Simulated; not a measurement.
# B12O2, r2SCAN: a self-consistent calculation at fixed positions

Program: an electronic-structure code (development build), plane waves with its own PAW datasets. The cell matches entry 1511635 of the Crystallography Open Database, at 0.998 times its volume per atom.

## Input

Lengths are in Å, energies in eV and positions fractional. Keys for the starting density, mixing and convergence are left out.

```yaml
crystal:
  lattice:
    - [2.69121667, 1.55377266, 4.10345837]
    - [-2.69121667, 1.55377266, 4.10345837]
    - [0.0, -3.10754532, 4.10345837]
  atoms:
    - { symbol: B, position: [0.8004, 0.3234, 0.8004] }
    - { symbol: B, position: [0.8004, 0.8004, 0.3234] }
    - { symbol: B, position: [0.3234, 0.8004, 0.8004] }
    - { symbol: B, position: [0.1996, 0.6766, 0.1996] }
    - { symbol: B, position: [0.6766, 0.1996, 0.1996] }
    - { symbol: B, position: [0.1996, 0.1996, 0.6766] }
    - { symbol: B, position: [0.9979, 0.6532, 0.9979] }
    - { symbol: B, position: [0.9979, 0.9979, 0.6532] }
    - { symbol: B, position: [0.6532, 0.9979, 0.9979] }
    - { symbol: B, position: [0.0021, 0.3468, 0.0021] }
    - { symbol: B, position: [0.3468, 0.0021, 0.0021] }
    - { symbol: B, position: [0.0021, 0.0021, 0.3468] }
    - { symbol: O, position: [0.3757, 0.3757, 0.3757] }
    - { symbol: O, position: [0.6243, 0.6243, 0.6243] }
kpoints:
  mp_grid: { grid: [4, 4, 4], shift: [0.0, 0.0, 0.0] }
magnetization:
  spin_polarized: false
scf:
  occupations: { method: methfessel_paxton, width: 0.1329 }
  lower_state_search: "off"
hamiltonian:
  pseudopotentials: { kind: paw }
  xc: r2scan
basis:
  ecutwfc: 500
```

## Result

- Free energy: -3020.3158 eV per cell, -215.7368 eV per atom (its zero depends on the PAW datasets)
- Energy extrapolated to zero smearing: -3020.3158 eV per cell
- Valence electrons: 48
- k-points at the start of the run: 13
- Spin: not polarised

Electrons near each atom are the smooth valence density's integral over a sphere (radii in Å: B 1.15, O 0.95). The spheres may overlap, only waves up to 11 Å⁻¹ are summed, and the values aren't ionic charges.

| Atom | Electrons |
|---|---|
| B 1 | 3.92 |
| B 2 | 3.92 |
| B 3 | 3.92 |
| B 4 | 3.92 |
| B 5 | 3.92 |
| B 6 | 3.92 |
| B 7 | 3.61 |
| B 8 | 3.61 |
| B 9 | 3.61 |
| B 10 | 3.61 |
| B 11 | 3.61 |
| B 12 | 3.61 |
| O 13 | 6.03 |
| O 14 | 6.03 |

Long-wave Fourier components of the smooth valence density, as its integral over the cell times exp(-iG·r), in electrons:

| h k l | d, Å | Re | Im |
|---|---|---|---|
| 1 0 0 | 4.359 | -0.45 | 0.00 |
| 0 0 1 | 4.359 | -0.45 | 0.00 |
| 0 1 0 | 4.359 | -0.45 | 0.00 |
| 1 1 1 | 4.104 | 10.0 | 0.00 |
| 1 1 0 | 3.716 | 1.73 | 0.00 |
| 0 1 1 | 3.716 | 1.73 | 0.00 |
| 1 0 1 | 3.716 | 1.73 | 0.00 |
| 1 0 -1 | 2.691 | 5.46 | 0.00 |
| 0 1 -1 | 2.691 | 5.46 | 0.00 |
| 1 -1 0 | 2.691 | 5.46 | 0.00 |
| 1 1 2 | 2.568 | -11.6 | 0.00 |
| 1 2 1 | 2.568 | -11.6 | 0.00 |
| 2 1 1 | 2.568 | -11.6 | 0.00 |
| 1 1 -1 | 2.290 | -10.0 | 0.00 |

This state isn't known to be the ground state.
